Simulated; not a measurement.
# Si2Tl2Ce, r2SCAN: a self-consistent calculation at fixed positions

Program: an electronic-structure code (development build), plane waves with its own PAW datasets. The cell is a known structure type with other elements put in, then strained and with its atoms displaced. It was generated, and needn't be a real material.

## Input

Lengths are in Å, energies in eV and positions fractional. Keys for the starting density, mixing and convergence are left out.

```yaml
crystal:
  lattice:
    - [-0.012235, 4.732069, 0.005361]
    - [4.680537, -0.012235, 0.052962]
    - [2.271279, 2.353553, -5.668585]
  atoms:
    - { symbol: Si, position: [0.391216, 0.366676, 0.223825] }
    - { symbol: Si, position: [0.578853, 0.630216, 0.772677] }
    - { symbol: Tl, position: [0.744917, 0.181893, 0.512178] }
    - { symbol: Tl, position: [0.248598, 0.745569, 0.490876] }
    - { symbol: Ce, position: [0.988224, 0.042416, 0.960019] }
kpoints:
  mp_grid: { grid: [4, 4, 3], shift: [0.0, 0.5, 0.5] }
magnetization:
  spin_polarized: false
scf:
  occupations: { method: gaussian, width: 0.059 }
  lower_state_search: standard
hamiltonian:
  pseudopotentials: { kind: paw }
  xc: r2scan
basis:
  ecutwfc: 500
```

## Result

- Free energy: -30783.5755 eV per cell, -6156.7151 eV per atom (its zero depends on the PAW datasets)
- Energy extrapolated to zero smearing: -30783.5657 eV per cell
- Valence electrons: 46
- k-points at the start of the run: 24
- Spin: not polarised

Electrons near each atom are the smooth valence density's integral over a sphere (radii in Å: Si 1.40, Tl 1.40, Ce 1.40). The spheres may overlap, only waves up to 11 Å⁻¹ are summed, and the values aren't ionic charges.

| Atom | Electrons |
|---|---|
| Si 1 | 3.11 |
| Si 2 | 3.24 |
| Tl 3 | 11.48 |
| Tl 4 | 11.44 |
| Ce 5 | 9.20 |

Long-wave Fourier components of the smooth valence density, as its integral over the cell times exp(-iG·r), in electrons:

| h k l | d, Å | Re | Im |
|---|---|---|---|
| 0 0 1 | 5.697 | -11.9 | 2.44 |
| 1 0 0 | 4.374 | 3.30 | 0.20 |
| 1 0 1 | 4.367 | 2.78 | 2.00 |
| 0 1 0 | 4.363 | 7.53 | -1.14 |
| 0 1 1 | 4.295 | 1.06 | -0.74 |
| 1 -1 0 | 3.336 | -7.21 | 5.17 |
| 1 1 1 | 3.319 | -6.84 | -2.98 |
| 0 1 -1 | 2.982 | 1.69 | -3.08 |
| 1 0 -1 | 2.965 | 6.25 | -0.69 |
| 1 0 2 | 2.958 | 6.61 | 2.55 |
| 0 1 2 | 2.917 | 5.82 | 1.25 |
| 1 -1 1 | 2.897 | 16.0 | -0.37 |
| 1 1 0 | 2.890 | 17.1 | 2.38 |
| 1 -1 -1 | 2.861 | 17.6 | -2.16 |

This state isn't known to be the ground state.
